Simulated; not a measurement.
# Nd2Ti2S2O5, PBE: a self-consistent calculation at fixed positions

Program: an electronic-structure code (development build), plane waves with its own PAW datasets. The cell matches entry 7110441 of the Crystallography Open Database, at 0.984 times its volume per atom.

## Input

Lengths are in Å, energies in eV and positions fractional. Keys for the starting density, mixing and convergence are left out.

```yaml
crystal:
  lattice:
    - [0.0, 3.828186, 0.0]
    - [3.828186, 0.0, 0.0]
    - [1.914093, 1.914093, -11.469639]
  atoms:
    - { symbol: Nd, position: [0.33419, 0.33419, 0.33162] }
    - { symbol: Nd, position: [0.66581, 0.66581, 0.66838] }
    - { symbol: Ti, position: [0.07759, 0.07759, 0.84482] }
    - { symbol: Ti, position: [0.92241, 0.92241, 0.15518] }
    - { symbol: S, position: [0.20314, 0.20314, 0.59372] }
    - { symbol: S, position: [0.79686, 0.79686, 0.40628] }
    - { symbol: O, position: [0.5969, 0.0969, 0.8062] }
    - { symbol: O, position: [0.0969, 0.5969, 0.8062] }
    - { symbol: O, position: [0.4031, 0.9031, 0.1938] }
    - { symbol: O, position: [0.9031, 0.4031, 0.1938] }
    - { symbol: O, position: [0.0, 0.0, 0.0] }
kpoints:
  mp_grid: { grid: [5, 5, 2], shift: [0.5, 0.5, 0.5] }
magnetization:
  spin_polarized: false
scf:
  occupations: { method: fermi_dirac }
  lower_state_search: "off"
hamiltonian:
  pseudopotentials: { kind: paw }
  xc: pbe
basis:
  ecutwfc: 420
```

## Result

- Free energy: -24318.5404 eV per cell, -2210.7764 eV per atom (its zero depends on the PAW datasets)
- Energy extrapolated to zero smearing: -24317.9388 eV per cell
- Valence electrons: 94
- k-points at the start of the run: 15
- Spin: not polarised

Electrons near each atom are the smooth valence density's integral over a sphere (radii in Å: Nd 1.40, Ti 1.40, S 1.32, O 0.95). The spheres may overlap, only waves up to 11 Å⁻¹ are summed, and the values aren't ionic charges.

| Atom | Electrons |
|---|---|
| Nd 1 | 11.56 |
| Nd 2 | 11.56 |
| Ti 3 | 12.01 |
| Ti 4 | 12.01 |
| S 5 | 5.44 |
| S 6 | 5.44 |
| O 7 | 5.73 |
| O 8 | 5.73 |
| O 9 | 5.73 |
| O 10 | 5.73 |
| O 11 | 5.78 |

Long-wave Fourier components of the smooth valence density, as its integral over the cell times exp(-iG·r), in electrons:

| h k l | d, Å | Re | Im |
|---|---|---|---|
| 0 0 1 | 11.470 | 4.55 | 0.00 |
| 0 0 2 | 5.735 | -26.4 | 0.00 |
| 0 0 3 | 3.823 | -10.6 | 0.00 |
| 0 1 0 | 3.776 | 13.5 | 0.00 |
| 0 1 1 | 3.776 | 13.5 | 0.00 |
| 1 0 0 | 3.776 | 13.5 | 0.00 |
| 1 0 1 | 3.776 | 13.5 | 0.00 |
| 0 1 2 | 3.423 | 16.6 | 0.00 |
| 0 1 -1 | 3.423 | 16.6 | 0.00 |
| 1 0 2 | 3.423 | 16.6 | 0.00 |
| 1 0 -1 | 3.423 | 16.6 | 0.00 |
| 0 1 3 | 2.939 | -7.24 | 0.00 |
| 0 1 -2 | 2.939 | -7.24 | 0.00 |
| 1 0 3 | 2.939 | -7.24 | 0.00 |

This state isn't known to be the ground state.
